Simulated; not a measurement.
# KNa3F8, r2SCAN: a self-consistent calculation at fixed positions

Program: an electronic-structure code (development build), plane waves with its own PAW datasets. The cell is a known structure type with other elements put in, then strained and with its atoms displaced. It was generated, and needn't be a real material.

## Input

Lengths are in Å, energies in eV and positions fractional. Keys for the starting density, mixing and convergence are left out.

```yaml
crystal:
  lattice:
    - [0.062169, 5.619941, -0.04397]
    - [5.633642, 0.062169, -0.024328]
    - [2.872155, 2.884884, -5.813937]
  atoms:
    - { symbol: K, position: [0.031069, 0.004097, 0.980091] }
    - { symbol: Na, position: [0.238739, 0.759387, 0.489584] }
    - { symbol: Na, position: [0.786418, 0.246734, 0.488595] }
    - { symbol: Na, position: [0.50081, 0.474101, 0.007004] }
    - { symbol: F, position: [0.35147, 0.358767, 0.759289] }
    - { symbol: F, position: [0.323073, 0.87256, 0.796566] }
    - { symbol: F, position: [0.86186, 0.882311, 0.771579] }
    - { symbol: F, position: [0.884231, 0.347902, 0.771734] }
    - { symbol: F, position: [0.643578, 0.125463, 0.233081] }
    - { symbol: F, position: [0.663925, 0.643872, 0.223003] }
    - { symbol: F, position: [0.13196, 0.645218, 0.239377] }
    - { symbol: F, position: [0.101586, 0.113494, 0.242492] }
kpoints:
  mp_grid: { grid: [4, 4, 3], shift: [0.5, 0.0, 0.0] }
magnetization:
  spin_polarized: false
scf:
  occupations: { method: cold, width: 0.2988 }
  lower_state_search: "off"
hamiltonian:
  pseudopotentials: { kind: paw }
  xc: r2scan
basis:
  ecutwfc: 500
```

## Result

- Free energy: -12480.8389 eV per cell, -1040.0699 eV per atom (its zero depends on the PAW datasets)
- Energy extrapolated to zero smearing: -12480.8614 eV per cell
- Valence electrons: 92
- k-points at the start of the run: 24
- Spin: not polarised

Electrons near each atom are the smooth valence density's integral over a sphere (radii in Å: K 1.40, Na 1.40, F 0.96). The spheres may overlap, only waves up to 11 Å⁻¹ are summed, and the values aren't ionic charges.

| Atom | Electrons |
|---|---|
| K 1 | 8.30 |
| Na 2 | 8.20 |
| Na 3 | 8.23 |
| Na 4 | 8.23 |
| F 5 | 6.53 |
| F 6 | 6.55 |
| F 7 | 6.53 |
| F 8 | 6.53 |
| F 9 | 6.51 |
| F 10 | 6.49 |
| F 11 | 6.53 |
| F 12 | 6.55 |

Long-wave Fourier components of the smooth valence density, as its integral over the cell times exp(-iG·r), in electrons:

| h k l | d, Å | Re | Im |
|---|---|---|---|
| 0 0 1 | 5.779 | 6.11 | -0.81 |
| 1 0 1 | 5.084 | 0.19 | 0.22 |
| 0 1 1 | 5.080 | 2.43 | 0.89 |
| 0 1 0 | 5.047 | 2.95 | -1.39 |
| 1 0 0 | 5.023 | 6.01 | -1.26 |
| 1 1 1 | 4.022 | -0.66 | -0.92 |
| 1 -1 0 | 3.935 | -0.59 | -0.94 |
| 1 1 2 | 3.328 | 26.6 | 0.86 |
| 1 1 0 | 3.276 | 27.6 | -0.85 |
| 1 -1 1 | 3.260 | 24.0 | -1.19 |
| 1 -1 -1 | 3.245 | 25.1 | -5.06 |
| 1 0 2 | 3.200 | -0.98 | 1.70 |
| 0 1 2 | 3.192 | -3.66 | 3.83 |
| 0 1 -1 | 3.168 | -3.49 | -0.67 |

This state isn't known to be the ground state.
